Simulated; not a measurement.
# Te6Mo6Eu, r2SCAN: a self-consistent calculation at fixed positions

Program: an electronic-structure code (development build), plane waves with its own PAW datasets. The cell is a known structure type with other elements put in, at an estimated volume. It was generated, and needn't be a real material.

## Input

Lengths are in Å, energies in eV and positions fractional. Keys for the starting density, mixing and convergence are left out.

```yaml
crystal:
  lattice:
    - [0.0, 4.595221, 0.0]
    - [8.74445, -2.29761, 0.0]
    - [4.400738, 0.0, -8.021482]
  atoms:
    - { symbol: Te, position: [0.88622, 0.77244, 0.64195] }
    - { symbol: Te, position: [0.11378, 0.22756, 0.35805] }
    - { symbol: Mo, position: [0.71559, 0.43118, 0.6898] }
    - { symbol: Mo, position: [0.28441, 0.56882, 0.3102] }
    - { symbol: Eu, position: [0.0, 0.0, 0.0] }
    - { symbol: Mo, position: [0.84841, 0.69682, 0.37681] }
    - { symbol: Mo, position: [0.15159, 0.30318, 0.62319] }
    - { symbol: Te, position: [0.81636, 0.63272, 0.09872] }
    - { symbol: Te, position: [0.18364, 0.36728, 0.90128] }
    - { symbol: Te, position: [0.53957, 0.07914, 0.74738] }
    - { symbol: Te, position: [0.46043, 0.92086, 0.25262] }
    - { symbol: Mo, position: [0.68426, 0.36852, 0.4315] }
    - { symbol: Mo, position: [0.31574, 0.63148, 0.5685] }
kpoints:
  mp_grid: { grid: [4, 3, 3], shift: [0.0, 0.5, 0.0] }
magnetization:
  spin_polarized: false
scf:
  occupations: { method: gaussian, width: 0.0511 }
  lower_state_search: standard
hamiltonian:
  pseudopotentials: { kind: paw }
  xc: r2scan
basis:
  ecutwfc: 500
```

## Result

- Free energy: -80553.1314 eV per cell, -6196.3947 eV per atom (its zero depends on the PAW datasets)
- Energy extrapolated to zero smearing: -80553.1220 eV per cell
- Valence electrons: 197
- k-points at the start of the run: 19
- Spin: not polarised

Electrons near each atom are the smooth valence density's integral over a sphere (radii in Å: Te 1.40, Mo 1.40, Eu 1.40). The spheres may overlap, only waves up to 11 Å⁻¹ are summed, and the values aren't ionic charges.

| Atom | Electrons |
|---|---|
| Te 1 | 14.23 |
| Te 2 | 14.23 |
| Mo 3 | 12.83 |
| Mo 4 | 12.83 |
| Eu 5 | 14.90 |
| Mo 6 | 12.88 |
| Mo 7 | 12.88 |
| Te 8 | 14.28 |
| Te 9 | 14.28 |
| Te 10 | 14.30 |
| Te 11 | 14.30 |
| Mo 12 | 12.84 |
| Mo 13 | 12.84 |

Long-wave Fourier components of the smooth valence density, as its integral over the cell times exp(-iG·r), in electrons:

| h k l | d, Å | Re | Im |
|---|---|---|---|
| 0 0 1 | 8.021 | -30.6 | 0.00 |
| 0 1 1 | 7.689 | 49.1 | 0.00 |
| 0 1 0 | 7.667 | -23.1 | 0.00 |
| 0 1 2 | 4.569 | 15.8 | 0.00 |
| 0 1 -1 | 4.555 | 2.88 | 0.00 |
| 1 -1 0 | 4.402 | 16.5 | 0.00 |
| 1 0 0 | 4.402 | 16.5 | 0.00 |
| 0 2 1 | 4.372 | 19.0 | 0.00 |
| 1 0 1 | 4.105 | 5.24 | 0.00 |
| 1 -1 -1 | 4.105 | 5.24 | 0.00 |
| 0 0 2 | 4.011 | -9.32 | 0.00 |
| 0 2 2 | 3.845 | -15.0 | 0.00 |
| 0 2 0 | 3.833 | -3.86 | 0.00 |
| 1 -1 1 | 3.652 | 13.0 | 0.00 |

This state isn't known to be the ground state.
